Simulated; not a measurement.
# Pd6Ta2, r2SCAN: a self-consistent calculation at fixed positions

Program: an electronic-structure code (development build), plane waves with its own PAW datasets. The cell is disordered. It was generated, and needn't be a real material.

## Input

Lengths are in Å, energies in eV and positions fractional. Keys for the starting density, mixing and convergence are left out.

```yaml
crystal:
  lattice:
    - [4.001722, 0.700541, 0.1685]
    - [-2.146752, 4.761017, 1.028498]
    - [0.723, -0.060108, 6.228254]
  atoms:
    - { symbol: Pd, position: [0.120837, 0.873755, 0.395841] }
    - { symbol: Pd, position: [0.242724, 0.288171, 0.540475] }
    - { symbol: Pd, position: [0.796191, 0.240991, 0.845269] }
    - { symbol: Pd, position: [0.621825, 0.99294, 0.565375] }
    - { symbol: Ta, position: [0.045993, 0.866492, 0.852843] }
    - { symbol: Ta, position: [0.404149, 0.51883, 0.871615] }
    - { symbol: Pd, position: [0.624748, 0.296019, 0.21112] }
    - { symbol: Pd, position: [0.618132, 0.750457, 0.228064] }
kpoints:
  mp_grid: { grid: [5, 4, 3], shift: [0.5, 0.0, 0.5] }
magnetization:
  spin_polarized: false
scf:
  occupations: { method: fermi_dirac }
  lower_state_search: "off"
hamiltonian:
  pseudopotentials: { kind: paw }
  xc: r2scan
basis:
  ecutwfc: 500
```

## Result

- Free energy: -61797.7285 eV per cell, -7724.7161 eV per atom (its zero depends on the PAW datasets)
- Energy extrapolated to zero smearing: -61797.6263 eV per cell
- Valence electrons: 134
- k-points at the start of the run: 31
- Spin: not polarised

Electrons near each atom are the smooth valence density's integral over a sphere (radii in Å: Pd 1.40, Ta 1.40). The spheres may overlap, only waves up to 11 Å⁻¹ are summed, and the values aren't ionic charges.

| Atom | Electrons |
|---|---|
| Pd 1 | 17.80 |
| Pd 2 | 17.90 |
| Pd 3 | 18.06 |
| Pd 4 | 18.03 |
| Ta 5 | 11.42 |
| Ta 6 | 11.39 |
| Pd 7 | 17.74 |
| Pd 8 | 17.69 |

Long-wave Fourier components of the smooth valence density, as the integral over the cell of the density times exp(-iG·r), in electrons:

| h k l | d, Å | Re | Im |
|---|---|---|---|
| 0 0 1 | 6.096 | -13.9 | -1.18 |
| 0 1 0 | 5.090 | 15.6 | -9.27 |
| 0 1 1 | 4.306 | -4.96 | 1.87 |
| 1 0 0 | 3.879 | -14.1 | 11.4 |
| 0 1 -1 | 3.601 | -34.1 | -1.69 |
| 1 0 1 | 3.601 | 5.66 | 31.5 |
| 1 -1 0 | 3.567 | 3.25 | 0.71 |
| 1 -1 1 | 3.149 | -20.1 | -7.60 |
| 0 0 2 | 3.048 | -6.91 | 12.2 |
| 1 0 -1 | 3.020 | -6.44 | 4.03 |
| 1 -1 -1 | 3.013 | 9.45 | 5.05 |
| 0 1 2 | 2.850 | -0.49 | -4.94 |
| 1 1 1 | 2.767 | 14.7 | -4.39 |
| 1 1 0 | 2.757 | 14.9 | 10.0 |

This state isn't known to be the ground state.
